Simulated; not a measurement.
# Sr2Ni2O4, r2SCAN +U: a self-consistent calculation at fixed positions

Program: an electronic-structure code (development build), plane waves with its own PAW datasets. The cell matches entry 2002309 of the Crystallography Open Database, at 1.038 times its volume per atom.

## Input

Lengths are in Å, energies in eV and positions fractional. Keys for the starting density, mixing and convergence are left out.

```yaml
crystal:
  lattice:
    - [1.81262439, 8.28208889, 0.0]
    - [1.81262439, -8.28208889, 0.0]
    - [0.0, 0.0, -3.96337587]
  atoms:
    - { symbol: Sr, position: [0.331, 0.669, 0.75] }
    - { symbol: Sr, position: [0.669, 0.331, 0.25] }
    - { symbol: Ni, position: [0.061, 0.939, 0.75], spin: 2.0 }
    - { symbol: Ni, position: [0.939, 0.061, 0.25], spin: 2.0 }
    - { symbol: O, position: [0.945, 0.055, 0.75] }
    - { symbol: O, position: [0.055, 0.945, 0.25] }
    - { symbol: O, position: [0.181, 0.819, 0.75] }
    - { symbol: O, position: [0.819, 0.181, 0.25] }
kpoints:
  mp_grid: { grid: [5, 5, 5], shift: [0.0, 0.0, 0.5] }
magnetization:
  spin_polarized: true
scf:
  occupations: { method: fermi_dirac }
hamiltonian:
  pseudopotentials: { kind: paw }
  xc: r2scan
  hubbard:
    projectors: all-electron-ortho-atomic
    sites: [{ species: Ni, l: d, u_eff: 6.76 }]
basis:
  ecutwfc: 500
```

## Result

- Free energy: -21077.9404 eV per cell, -2634.7426 eV per atom (its zero depends on the PAW datasets)
- Energy extrapolated to zero smearing: -21077.9404 eV per cell
- Valence electrons: 80
- k-points at the start of the run: 27
- Spin: collinear
- Total spin moment of the cell: about 4.0 μB

Electrons near each atom are the smooth valence density's integral over a sphere (radii in Å: Sr 1.40, Ni 1.38, O 0.95). The spheres may overlap, only waves up to 11 Å⁻¹ are summed, and the values aren't ionic charges. The spin moments are the program's own, from other spheres that don't overlap.

| Atom | Electrons | Spin moment, μB |
|---|---|---|
| Sr 1 | 8.11 | 0.00 |
| Sr 2 | 8.11 | 0.00 |
| Ni 3 | 17.73 | 1.71 |
| Ni 4 | 17.73 | 1.71 |
| O 5 | 5.76 | 0.11 |
| O 6 | 5.76 | 0.11 |
| O 7 | 5.67 | 0.06 |
| O 8 | 5.67 | 0.06 |

Long-wave Fourier components of the smooth valence density, as its integral over the cell times exp(-iG·r), in electrons:

| h k l | d, Å | Re | Im |
|---|---|---|---|
| 1 -1 0 | 8.282 | 16.9 | 0.00 |
| 2 -2 0 | 4.141 | -4.30 | 0.00 |
| 1 -1 1 | 3.575 | 11.6 | 0.00 |
| 1 -1 -1 | 3.575 | -11.6 | 0.00 |
| 0 1 0 | 3.541 | 34.9 | 0.00 |
| 1 0 0 | 3.541 | 34.9 | 0.00 |
| 1 -2 0 | 3.030 | 16.2 | 0.00 |
| 2 -1 0 | 3.030 | 16.2 | 0.00 |
| 2 -2 1 | 2.863 | 16.5 | 0.00 |
| 2 -2 -1 | 2.863 | -16.5 | 0.00 |
| 3 -3 0 | 2.761 | -5.48 | 0.00 |
| 0 1 1 | 2.641 | -21.1 | 0.00 |
| 0 1 -1 | 2.641 | 21.1 | 0.00 |
| 1 0 1 | 2.641 | 21.1 | 0.00 |

This state isn't known to be the ground state.
